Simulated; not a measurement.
# Ho2FeGeSe4, PBEsol: a self-consistent calculation at fixed positions

Program: an electronic-structure code (development build), plane waves with its own PAW datasets. The cell is a known structure type with other elements put in, then strained and with its atoms displaced. It was generated, and needn't be a real material.

## Input

Lengths are in Å, energies in eV and positions fractional. Keys for the starting density, mixing and convergence are left out.

```yaml
crystal:
  lattice:
    - [-0.072841, 5.86521, 0.026836]
    - [5.868768, -0.072841, 0.206589]
    - [2.69409, 2.869702, -5.743777]
  atoms:
    - { symbol: Ho, position: [0.747778, 0.255812, 0.491267] }
    - { symbol: Ho, position: [0.232467, 0.754839, 0.494354] }
    - { symbol: Fe, position: [0.045857, 0.992376, 0.977879] }
    - { symbol: Ge, position: [0.489824, 0.520774, 0.999605] }
    - { symbol: Se, position: [0.115381, 0.111716, 0.260862] }
    - { symbol: Se, position: [0.863496, 0.349785, 0.761346] }
    - { symbol: Se, position: [0.654851, 0.646495, 0.232205] }
    - { symbol: Se, position: [0.42732, 0.868172, 0.734279] }
kpoints:
  mp_grid: { grid: [4, 4, 3], shift: [0.5, 0.0, 0.5] }
magnetization:
  spin_polarized: false
scf:
  occupations: { method: fermi_dirac }
  lower_state_search: "off"
hamiltonian:
  pseudopotentials: { kind: paw }
  xc: pbesol
basis:
  ecutwfc: 420
```

## Result

- Free energy: -52813.8265 eV per cell, -6601.7283 eV per atom (its zero depends on the PAW datasets)
- Energy extrapolated to zero smearing: -52813.0587 eV per cell
- Valence electrons: 136
- k-points at the start of the run: 24
- Spin: not polarised

Electrons near each atom are the smooth valence density's integral over a sphere (radii in Å: Ho 1.40, Fe 1.40, Ge 1.40, Se 1.40). The spheres may overlap, only waves up to 11 Å⁻¹ are summed, and the values aren't ionic charges.

| Atom | Electrons |
|---|---|
| Ho 1 | 19.39 |
| Ho 2 | 19.22 |
| Fe 3 | 15.32 |
| Ge 4 | 12.83 |
| Se 5 | 15.32 |
| Se 6 | 15.22 |
| Se 7 | 15.22 |
| Se 8 | 15.35 |

Long-wave Fourier components of the smooth valence density, as its integral over the cell times exp(-iG·r), in electrons:

| h k l | d, Å | Re | Im |
|---|---|---|---|
| 0 0 1 | 5.849 | -9.51 | 0.40 |
| 0 1 0 | 5.390 | 5.60 | 3.28 |
| 1 0 0 | 5.264 | 2.50 | 2.03 |
| 1 0 1 | 5.220 | -1.27 | -5.77 |
| 0 1 1 | 5.096 | 1.66 | 3.15 |
| 1 -1 0 | 4.197 | -8.09 | -0.46 |
| 1 1 1 | 4.092 | -8.19 | -3.01 |
| 1 -1 1 | 3.481 | 46.2 | -43.3 |
| 1 1 0 | 3.445 | 49.1 | -48.7 |
| 0 1 -1 | 3.356 | -2.97 | 1.11 |
| 1 -1 -1 | 3.343 | 56.6 | 43.1 |
| 1 1 2 | 3.268 | 51.5 | 49.2 |
| 1 0 -1 | 3.263 | 1.23 | 1.99 |
| 1 0 2 | 3.232 | 4.13 | -0.33 |

This state isn't known to be the ground state.
